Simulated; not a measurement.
# F6NaSb, r2SCAN: a self-consistent calculation at fixed positions

Program: an electronic-structure code (development build), plane waves with its own PAW datasets. The cell is a crystal's, with a point defect. It was generated, and needn't be a real material.

## Input

Lengths are in Å, energies in eV and positions fractional. Keys for the starting density, mixing and convergence are left out.

```yaml
crystal:
  lattice:
    - [0.129687, 4.186836, 4.01759]
    - [4.117113, 0.066995, 4.080282]
    - [4.16589, 4.298306, 0.018217]
  atoms:
    - { symbol: F, position: [0.992647, 0.980406, 0.990945] }
    - { symbol: Na, position: [0.471167, 0.485565, 0.520456] }
    - { symbol: F, position: [0.78643, 0.240067, 0.212066] }
    - { symbol: F, position: [0.244253, 0.759444, 0.215729] }
    - { symbol: F, position: [0.202776, 0.798013, 0.794754] }
    - { symbol: Sb, position: [0.782133, 0.24426, 0.767081] }
    - { symbol: F, position: [0.197528, 0.225589, 0.796778] }
    - { symbol: F, position: [0.766669, 0.766926, 0.227758] }
kpoints:
  mp_grid: { grid: [4, 4, 4], shift: [0.0, 0.0, 0.5] }
magnetization:
  spin_polarized: false
scf:
  occupations: { method: gaussian, width: 0.1311 }
  lower_state_search: "off"
hamiltonian:
  pseudopotentials: { kind: paw }
  xc: r2scan
total_charge: 1
basis:
  ecutwfc: 500
```

## Result

- Free energy: -12831.2955 eV per cell, -1603.9119 eV per atom (its zero depends on the PAW datasets)
- Energy extrapolated to zero smearing: -12831.2434 eV per cell
- Valence electrons: 65
- k-points at the start of the run: 32
- Spin: not polarised

Electrons near each atom are the smooth valence density's integral over a sphere (radii in Å: F 0.96, Na 1.40, Sb 1.40). The spheres may overlap, only waves up to 11 Å⁻¹ are summed, and the values aren't ionic charges.

| Atom | Electrons |
|---|---|
| F 1 | 6.72 |
| Na 2 | 8.56 |
| F 3 | 6.51 |
| F 4 | 6.49 |
| F 5 | 6.57 |
| Sb 6 | 12.71 |
| F 7 | 6.58 |
| F 8 | 6.54 |

Long-wave Fourier components of the smooth valence density, as its integral over the cell times exp(-iG·r), in electrons:

| h k l | d, Å | Re | Im |
|---|---|---|---|
| 1 1 1 | 4.823 | 6.53 | 4.39 |
| 0 0 1 | 4.792 | 7.07 | 5.70 |
| 0 1 0 | 4.723 | 3.12 | -4.98 |
| 1 0 0 | 4.625 | 6.99 | 3.83 |
| 1 0 1 | 4.206 | 22.0 | 3.27 |
| 0 1 1 | 4.073 | 30.9 | 1.84 |
| 1 1 0 | 4.039 | 29.7 | -1.53 |
| 1 1 2 | 2.991 | -0.39 | 3.60 |
| 0 1 -1 | 2.930 | -1.71 | -0.04 |
| 1 2 1 | 2.898 | 4.86 | 3.30 |
| 2 1 1 | 2.897 | -1.15 | 3.58 |
| 1 -1 0 | 2.865 | -0.83 | 1.17 |
| 1 0 -1 | 2.839 | 6.39 | -2.07 |
| 1 0 2 | 2.553 | -2.16 | -1.31 |

This state isn't known to be the ground state.
